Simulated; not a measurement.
# YbS2Rb, PBE: a self-consistent calculation at fixed positions

Program: an electronic-structure code (development build), plane waves with its own PAW datasets. The cell is strained, with displaced atoms. It was generated, and needn't be a real material.

## Input

Lengths are in Å, energies in eV and positions fractional. Keys for the starting density, mixing and convergence are left out.

```yaml
crystal:
  lattice:
    - [1.965861, 3.390968, 0.01907]
    - [-1.965676, 3.390862, 0.026021]
    - [-0.013251, -2.211215, 7.345282]
  atoms:
    - { symbol: Yb, position: [0.554479, 0.58665, 0.520713] }
    - { symbol: S, position: [0.371055, 0.222009, 0.672445] }
    - { symbol: S, position: [0.823055, 0.771826, 0.275183] }
    - { symbol: Rb, position: [0.07007, 0.980619, 0.032766] }
kpoints:
  mp_grid: { grid: [5, 5, 3], shift: [0.0, 0.5, 0.0] }
magnetization:
  spin_polarized: false
scf:
  occupations: { method: fermi_dirac, width: 0.0289 }
  lower_state_search: "off"
hamiltonian:
  pseudopotentials: { kind: paw }
  xc: pbe
basis:
  ecutwfc: 420
```

## Result

- Free energy: -18871.2037 eV per cell, -4717.8009 eV per atom (its zero depends on the PAW datasets)
- Energy extrapolated to zero smearing: -18871.1914 eV per cell
- Valence electrons: 45
- k-points at the start of the run: 38
- Spin: not polarised

Electrons near each atom are the smooth valence density's integral over a sphere (radii in Å: Yb 1.40, S 1.32, Rb 1.40). The spheres may overlap, only waves up to 11 Å⁻¹ are summed, and the values aren't ionic charges.

| Atom | Electrons |
|---|---|
| Yb 1 | 22.22 |
| S 2 | 5.58 |
| S 3 | 5.36 |
| Rb 4 | 7.57 |

Long-wave Fourier components of the smooth valence density, as the integral over the cell of the density times exp(-iG·r), in electrons:

| h k l | d, Å | Re | Im |
|---|---|---|---|
| 0 0 1 | 7.360 | -17.8 | 0.70 |
| 0 0 2 | 3.680 | 16.9 | -8.63 |
| 0 1 0 | 3.366 | -9.09 | 9.63 |
| 1 0 0 | 3.364 | -12.9 | 4.35 |
| 1 1 -1 | 3.345 | -6.40 | 10.0 |
| 1 1 0 | 3.253 | 10.1 | -11.3 |
| 1 0 -1 | 3.247 | 17.4 | -0.84 |
| 0 1 -1 | 3.241 | 14.1 | -4.56 |
| 0 1 1 | 2.908 | 21.0 | -9.46 |
| 1 0 1 | 2.900 | 22.1 | -11.9 |
| 1 1 -2 | 2.872 | 19.2 | -12.2 |
| 1 1 1 | 2.707 | -3.63 | 10.7 |
| 1 0 -2 | 2.690 | -9.87 | -1.43 |
| 0 1 -2 | 2.682 | -9.64 | 5.48 |

This state isn't known to be the ground state.
